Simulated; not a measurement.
# Sr4N2Br2, a composed functional: a self-consistent calculation at fixed positions

Program: an electronic-structure code (development build), plane waves with its own PAW datasets. The cell is a known structure type with other elements put in, at an estimated volume, with no exact symmetry. It was generated, and needn't be a real material.

## Input

Lengths are in Å, energies in eV and positions fractional. Keys for the starting density, mixing and convergence are left out.

```yaml
crystal:
  lattice:
    - [5.99520183, 3.41289038, -0.05463036]
    - [-2.00418245, 3.42290517, 0.02854031]
    - [-0.07408903, -2.26370325, 7.25900976]
  atoms:
    - { symbol: Sr, position: [0.127275, 0.345875, 0.68289] }
    - { symbol: Sr, position: [0.609953, 0.861135, 0.697496] }
    - { symbol: Sr, position: [0.401078, 0.171278, 0.30145] }
    - { symbol: Sr, position: [0.906125, 0.657622, 0.286374] }
    - { symbol: "N", position: [0.240261, 0.759255, 0.510006] }
    - { symbol: "N", position: [0.750151, 0.276042, 0.518667] }
    - { symbol: Br, position: [0.996751, 0.034128, 0.997337] }
    - { symbol: Br, position: [0.498527, 0.527977, 0.0178] }
kpoints:
  mp_grid: { grid: [3, 5, 3], shift: [0.0, 0.5, 0.5] }
magnetization:
  spin_polarized: false
scf:
  occupations: { method: cold, width: 0.0564 }
  lower_state_search: "off"
hamiltonian:
  pseudopotentials: { kind: paw }
  xc: { exchange: r2scan, correlation: pbe }
basis:
  ecutwfc: 500
```

## Result

- Free energy: -20585.1134 eV per cell, -2573.1392 eV per atom (its zero depends on the PAW datasets)
- Energy extrapolated to zero smearing: -20585.1134 eV per cell
- Valence electrons: 64
- k-points at the start of the run: 23
- Spin: not polarised

Electrons near each atom are the smooth valence density's integral over a sphere (radii in Å: Sr 1.40, N 1.02, Br 1.40). The spheres may overlap, only waves up to 11 Å⁻¹ are summed, and the values aren't ionic charges.

| Atom | Electrons |
|---|---|
| Sr 1 | 8.12 |
| Sr 2 | 8.08 |
| Sr 3 | 8.07 |
| Sr 4 | 8.06 |
| N 5 | 4.69 |
| N 6 | 4.63 |
| Br 7 | 6.22 |
| Br 8 | 6.22 |

Long-wave Fourier components of the smooth valence density, as the integral over the cell of the density times exp(-iG·r), in electrons:

| h k l | d, Å | Re | Im |
|---|---|---|---|
| 0 0 1 | 7.263 | -8.81 | -0.17 |
| 1 0 0 | 6.796 | -0.13 | -0.77 |
| 1 0 -1 | 5.451 | -0.03 | 1.40 |
| 1 0 1 | 4.585 | 0.00 | 0.83 |
| 0 1 0 | 3.840 | -0.47 | -0.71 |
| 0 1 -1 | 3.812 | 0.06 | -0.68 |
| 0 0 2 | 3.631 | -1.93 | -4.07 |
| 1 0 -2 | 3.459 | 0.40 | -0.32 |
| 1 -1 0 | 3.424 | 0.80 | 0.32 |
| 2 0 0 | 3.398 | 3.69 | -0.88 |
| 1 1 -1 | 3.377 | -0.51 | -1.11 |
| 2 0 -1 | 3.303 | -5.57 | 5.55 |
| 1 -1 1 | 3.275 | -5.57 | 0.76 |
| 1 1 0 | 3.268 | -5.16 | 0.62 |

This state isn't known to be the ground state.
